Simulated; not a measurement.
# F12Cd2Pd2, r2SCAN: a self-consistent calculation at fixed positions

Program: an electronic-structure code (development build), plane waves with its own PAW datasets. The cell is a slab in vacuum. It was generated, and needn't be a real material.

## Input

Lengths are in Å, energies in eV and positions fractional. Keys for the starting density, mixing and convergence are left out.

```yaml
crystal:
  lattice:
    - [5.044995, 0.0, 0.0]
    - [2.576891, 5.028447, 0.0]
    - [0.0, 0.0, 24.53856661]
  atoms:
    - { symbol: F, position: [0.759644, 0.518156, 0.48428932] }
    - { symbol: F, position: [0.442124, 0.24865, 0.6536065] }
    - { symbol: F, position: [0.189104, 0.605956, 0.42907745] }
    - { symbol: F, position: [0.887596, 0.325776, 0.59986527] }
    - { symbol: F, position: [0.657135, 0.715579, 0.37835715] }
    - { symbol: F, position: [0.318856, 0.410624, 0.53212369] }
    - { symbol: F, position: [0.802037, 0.094641, 0.3995985] }
    - { symbol: F, position: [0.436812, 0.886913, 0.57019595] }
    - { symbol: F, position: [0.316601, 0.068165, 0.45578575] }
    - { symbol: F, position: [0.953121, 0.816382, 0.63073902] }
    - { symbol: F, position: [0.221988, 0.228325, 0.3463935] }
    - { symbol: F, position: [0.887029, 0.950201, 0.51331092] }
    - { symbol: Cd, position: [0.465212, 0.439511, 0.36209356] }
    - { symbol: Cd, position: [0.085991, 0.206731, 0.52981798] }
    - { symbol: Pd, position: [0.803952, 0.804542, 0.4417816] }
    - { symbol: Pd, position: [0.435929, 0.550021, 0.60514034] }
kpoints:
  mp_grid: { grid: [4, 4, 1], shift: [0.0, 0.0, 0.0] }
magnetization:
  spin_polarized: false
scf:
  occupations: { method: fermi_dirac }
  lower_state_search: "off"
hamiltonian:
  pseudopotentials: { kind: paw }
  xc: r2scan
efield:
  axis: 3
  dipole_correction: true
  amplitude: -0.172
basis:
  ecutwfc: 500
```

## Result

- Free energy: -40212.0794 eV per cell, -2513.2550 eV per atom (its zero depends on the PAW datasets)
- Energy extrapolated to zero smearing: -40211.9663 eV per cell
- Valence electrons: 160
- k-points at the start of the run: 10
- Spin: not polarised

Electrons near each atom are the smooth valence density's integral over a sphere (radii in Å: F 0.96, Cd 1.40, Pd 1.40). The spheres may overlap, only waves up to 11 Å⁻¹ are summed, and the values aren't ionic charges.

| Atom | Electrons |
|---|---|
| F 1 | 6.69 |
| F 2 | 6.53 |
| F 3 | 6.82 |
| F 4 | 6.71 |
| F 5 | 6.72 |
| F 6 | 6.67 |
| F 7 | 6.72 |
| F 8 | 6.66 |
| F 9 | 6.65 |
| F 10 | 6.49 |
| F 11 | 6.65 |
| F 12 | 6.66 |
| Cd 13 | 18.62 |
| Cd 14 | 19.15 |
| Pd 15 | 17.81 |
| Pd 16 | 16.78 |

Long-wave Fourier components of the smooth valence density, as its integral over the cell times exp(-iG·r), in electrons:

| h k l | d, Å | Re | Im |
|---|---|---|---|
| 0 0 1 | 24.539 | -132 | -7.14 |
| 0 0 2 | 12.269 | 65.8 | 7.97 |
| 0 0 3 | 8.180 | 0.03 | -1.62 |
| 0 0 4 | 6.135 | -32.6 | -6.70 |
| 0 1 0 | 5.028 | -15.4 | -9.40 |
| 0 1 1 | 4.926 | 10.2 | 7.88 |
| 0 1 -1 | 4.926 | 7.40 | 3.33 |
| 0 0 5 | 4.908 | 26.2 | 10.3 |
| 0 1 2 | 4.653 | 0.17 | 1.17 |
| 0 1 -2 | 4.653 | 12.9 | 1.59 |
| 1 1 0 | 4.529 | 2.01 | 8.63 |
| 1 0 0 | 4.490 | -8.99 | -4.94 |
| 1 1 1 | 4.454 | 6.48 | 3.09 |
| 1 1 -1 | 4.454 | -4.26 | -8.67 |

This state isn't known to be the ground state.
